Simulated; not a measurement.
# Yb4Ge4Ir2, PBEsol: a self-consistent calculation at fixed positions

Program: an electronic-structure code (development build), plane waves with its own PAW datasets. The cell is strained, with displaced atoms. It was generated, and needn't be a real material.

## Input

Lengths are in Å, energies in eV and positions fractional. Keys for the starting density, mixing and convergence are left out.

```yaml
crystal:
  lattice:
    - [0.004386, 4.288979, 0.112591]
    - [5.359144, -2.139162, 0.031433]
    - [-0.784179, 1.90338, -9.358015]
  atoms:
    - { symbol: Yb, position: [0.155675, 0.235898, 0.874803] }
    - { symbol: Yb, position: [0.833227, 0.759124, 0.120537] }
    - { symbol: Ge, position: [0.355255, 0.257435, 0.539761] }
    - { symbol: Ge, position: [0.656076, 0.746513, 0.44937] }
    - { symbol: Ge, position: [0.489728, 0.827911, 0.872275] }
    - { symbol: Ge, position: [0.525655, 0.165674, 0.109221] }
    - { symbol: Ir, position: [0.272524, 0.887477, 0.340733] }
    - { symbol: Ir, position: [0.730627, 0.105608, 0.665611] }
    - { symbol: Yb, position: [0.003404, 0.689563, 0.673447] }
    - { symbol: Yb, position: [0.984939, 0.322228, 0.334584] }
kpoints:
  mp_grid: { grid: [5, 4, 2], shift: [0.5, 0.5, 0.5] }
magnetization:
  spin_polarized: false
scf:
  occupations: { method: fermi_dirac }
  lower_state_search: "off"
hamiltonian:
  pseudopotentials: { kind: paw }
  xc: pbesol
basis:
  ecutwfc: 420
```

## Result

- Free energy: -95325.4514 eV per cell, -9532.5451 eV per atom (its zero depends on the PAW datasets)
- Energy extrapolated to zero smearing: -95325.1714 eV per cell
- Valence electrons: 186
- k-points at the start of the run: 20
- Spin: not polarised

Electrons near each atom are the smooth valence density's integral over a sphere (radii in Å: Yb 1.40, Ge 1.40, Ir 1.40). The spheres may overlap, only waves up to 11 Å⁻¹ are summed, and the values aren't ionic charges.

| Atom | Electrons |
|---|---|
| Yb 1 | 22.08 |
| Yb 2 | 22.04 |
| Ge 3 | 13.05 |
| Ge 4 | 13.09 |
| Ge 5 | 13.06 |
| Ge 6 | 12.95 |
| Ir 7 | 16.02 |
| Ir 8 | 16.03 |
| Yb 9 | 22.07 |
| Yb 10 | 22.07 |

Long-wave Fourier components of the smooth valence density, as its integral over the cell times exp(-iG·r), in electrons:

| h k l | d, Å | Re | Im |
|---|---|---|---|
| 0 0 1 | 9.391 | -12.2 | 1.65 |
| 0 1 0 | 5.335 | 19.5 | 1.39 |
| 0 1 -1 | 4.851 | 5.12 | -2.18 |
| 0 0 2 | 4.695 | -10.8 | 3.19 |
| 0 1 1 | 4.452 | 11.2 | 2.11 |
| 1 0 0 | 3.955 | 19.3 | 3.64 |
| 1 -1 0 | 3.902 | 3.51 | 0.41 |
| 1 -1 1 | 3.885 | 8.29 | 2.55 |
| 1 0 1 | 3.821 | 3.90 | 2.01 |
| 0 1 -2 | 3.713 | -21.5 | -2.25 |
| 1 0 -1 | 3.491 | -15.6 | 0.19 |
| 1 -1 -1 | 3.375 | 18.5 | -1.22 |
| 0 1 2 | 3.363 | 20.4 | -4.11 |
| 1 -1 2 | 3.342 | -22.0 | -3.15 |

This state isn't known to be the ground state.
